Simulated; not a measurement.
# Sb3Ti2Cu, a composed functional: a self-consistent calculation at fixed positions

Program: an electronic-structure code (development build), plane waves with its own PAW datasets. The cell is a slab in vacuum. It was generated, and needn't be a real material.

## Input

Lengths are in Å, energies in eV and positions fractional. Keys for the starting density, mixing and convergence are left out.

```yaml
crystal:
  lattice:
    - [3.8178, 0.0, 0.0]
    - [0.181175, 4.142884, 0.0]
    - [0.0, 0.0, 23.78330265]
  atoms:
    - { symbol: Sb, position: [0.05011, 0.415091, 0.38964489] }
    - { symbol: Sb, position: [0.553732, 0.985988, 0.49045762] }
    - { symbol: Ti, position: [0.959086, 0.491666, 0.52635281] }
    - { symbol: Ti, position: [0.528452, 0.043618, 0.35739359] }
    - { symbol: Sb, position: [0.517935, 0.513403, 0.64260641] }
    - { symbol: Cu, position: [0.015345, 0.011336, 0.63713779] }
kpoints:
  mp_grid: { grid: [5, 4, 1], shift: [0.5, 0.0, 0.0] }
magnetization:
  spin_polarized: false
scf:
  occupations: { method: fermi_dirac, width: 0.064 }
  lower_state_search: "off"
hamiltonian:
  pseudopotentials: { kind: paw }
  xc: { exchange: slater, correlation: pbe }
efield:
  axis: 3
  dipole_correction: true
basis:
  ecutwfc: 420
```

## Result

- Free energy: -30207.6615 eV per cell, -5034.6102 eV per atom (its zero depends on the PAW datasets)
- Energy extrapolated to zero smearing: -30207.6059 eV per cell
- Valence electrons: 88
- k-points at the start of the run: 11
- Spin: not polarised

Electrons near each atom are the smooth valence density's integral over a sphere (radii in Å: Sb 1.40, Ti 1.40, Cu 1.40). The spheres may overlap, only waves up to 11 Å⁻¹ are summed, and the values aren't ionic charges.

| Atom | Electrons |
|---|---|
| Sb 1 | 13.20 |
| Sb 2 | 13.09 |
| Ti 3 | 10.55 |
| Ti 4 | 10.71 |
| Sb 5 | 12.93 |
| Cu 6 | 18.19 |

Long-wave Fourier components of the smooth valence density, as its integral over the cell times exp(-iG·r), in electrons:

| h k l | d, Å | Re | Im |
|---|---|---|---|
| 0 0 1 | 23.783 | -66.9 | 8.27 |
| 0 0 2 | 11.892 | 19.4 | -9.06 |
| 0 0 3 | 7.928 | 21.1 | 1.53 |
| 0 0 4 | 5.946 | -29.1 | 7.74 |
| 0 0 5 | 4.757 | 5.26 | -10.4 |
| 0 1 0 | 4.143 | 6.39 | -7.83 |
| 0 1 1 | 4.081 | -9.22 | 6.73 |
| 0 1 -1 | 4.081 | 1.17 | 4.27 |
| 0 0 6 | 3.964 | 28.1 | 3.24 |
| 0 1 2 | 3.912 | 6.18 | -2.39 |
| 0 1 -2 | 3.912 | -8.22 | 2.44 |
| 1 0 0 | 3.814 | 5.34 | 3.56 |
| 1 0 1 | 3.766 | -5.23 | 2.00 |
| 1 0 -1 | 3.766 | -3.53 | -9.58 |

This state isn't known to be the ground state.
